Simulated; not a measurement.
# Pt4O4Rb4, a composed functional: a self-consistent calculation at fixed positions

Program: an electronic-structure code (development build), plane waves with its own PAW datasets. The cell is a known structure type with other elements put in, then strained and with its atoms displaced. It was generated, and needn't be a real material.

## Input

Lengths are in Å, energies in eV and positions fractional. Keys for the starting density, mixing and convergence are left out.

```yaml
crystal:
  lattice:
    - [0.068226, -0.034506, 5.619429]
    - [4.889746, -4.92449, 2.900534]
    - [4.882129, 4.985099, -2.779904]
  atoms:
    - { symbol: Pt, position: [0.140125, 0.987576, 0.27792] }
    - { symbol: Pt, position: [0.115374, 0.702134, 0.026108] }
    - { symbol: Pt, position: [0.802582, 0.024294, 0.727668] }
    - { symbol: Pt, position: [0.864629, 0.301261, 0.995242] }
    - { symbol: O, position: [0.989539, 0.301051, 0.278071] }
    - { symbol: O, position: [0.305802, 0.692921, 0.291428] }
    - { symbol: O, position: [0.0002, 0.689844, 0.707715] }
    - { symbol: O, position: [0.735193, 0.285443, 0.735889] }
    - { symbol: Rb, position: [0.146017, 0.325435, 0.694467] }
    - { symbol: Rb, position: [0.492169, 0.319266, 0.298703] }
    - { symbol: Rb, position: [0.787911, 0.650124, 0.322719] }
    - { symbol: Rb, position: [0.47044, 0.67738, 0.683882] }
kpoints:
  mp_grid: { grid: [4, 3, 3], shift: [0.0, 0.5, 0.5] }
magnetization:
  spin_polarized: false
scf:
  occupations: { method: cold, width: 0.0545 }
  lower_state_search: "off"
hamiltonian:
  pseudopotentials: { kind: paw }
  xc:
    exchange: { pbe: { weight: 1.0, kappa: 0.583, mu: 0.1361 } }
    correlation: pbe
basis:
  ecutwfc: 420
```

## Result

- Free energy: -64638.6468 eV per cell, -5386.5539 eV per atom (its zero depends on the PAW datasets)
- Energy extrapolated to zero smearing: -64638.6453 eV per cell
- Valence electrons: 132
- k-points at the start of the run: 19
- Spin: not polarised

Electrons near each atom are the smooth valence density's integral over a sphere (radii in Å: Pt 1.40, O 0.95, Rb 1.40). The spheres may overlap, only waves up to 11 Å⁻¹ are summed, and the values aren't ionic charges.

| Atom | Electrons |
|---|---|
| Pt 1 | 16.87 |
| Pt 2 | 17.03 |
| Pt 3 | 17.05 |
| Pt 4 | 17.36 |
| O 5 | 5.60 |
| O 6 | 5.68 |
| O 7 | 5.48 |
| O 8 | 5.83 |
| Rb 9 | 7.53 |
| Rb 10 | 7.51 |
| Rb 11 | 7.56 |
| Rb 12 | 7.50 |

Long-wave Fourier components of the smooth valence density, as its integral over the cell times exp(-iG·r), in electrons:

| h k l | d, Å | Re | Im |
|---|---|---|---|
| 0 0 1 | 6.989 | 11.5 | -2.03 |
| 0 1 0 | 6.901 | 0.80 | -1.97 |
| 0 1 -1 | 4.937 | -13.0 | -3.68 |
| 1 1 0 | 4.923 | 31.8 | -0.47 |
| 1 1 -1 | 4.909 | 32.8 | 5.91 |
| 0 1 1 | 4.885 | -2.20 | -0.61 |
| 1 0 0 | 4.857 | 35.9 | 4.13 |
| 1 0 -1 | 4.819 | 44.0 | 3.90 |
| 0 0 2 | 3.494 | -31.0 | -1.73 |
| 1 2 -1 | 3.494 | -11.3 | 0.74 |
| 1 1 1 | 3.492 | -8.43 | -1.83 |
| 1 2 0 | 3.489 | -7.12 | 3.02 |
| 1 1 -2 | 3.478 | -15.0 | -0.84 |
| 1 0 1 | 3.478 | -6.91 | -0.31 |

This state isn't known to be the ground state.
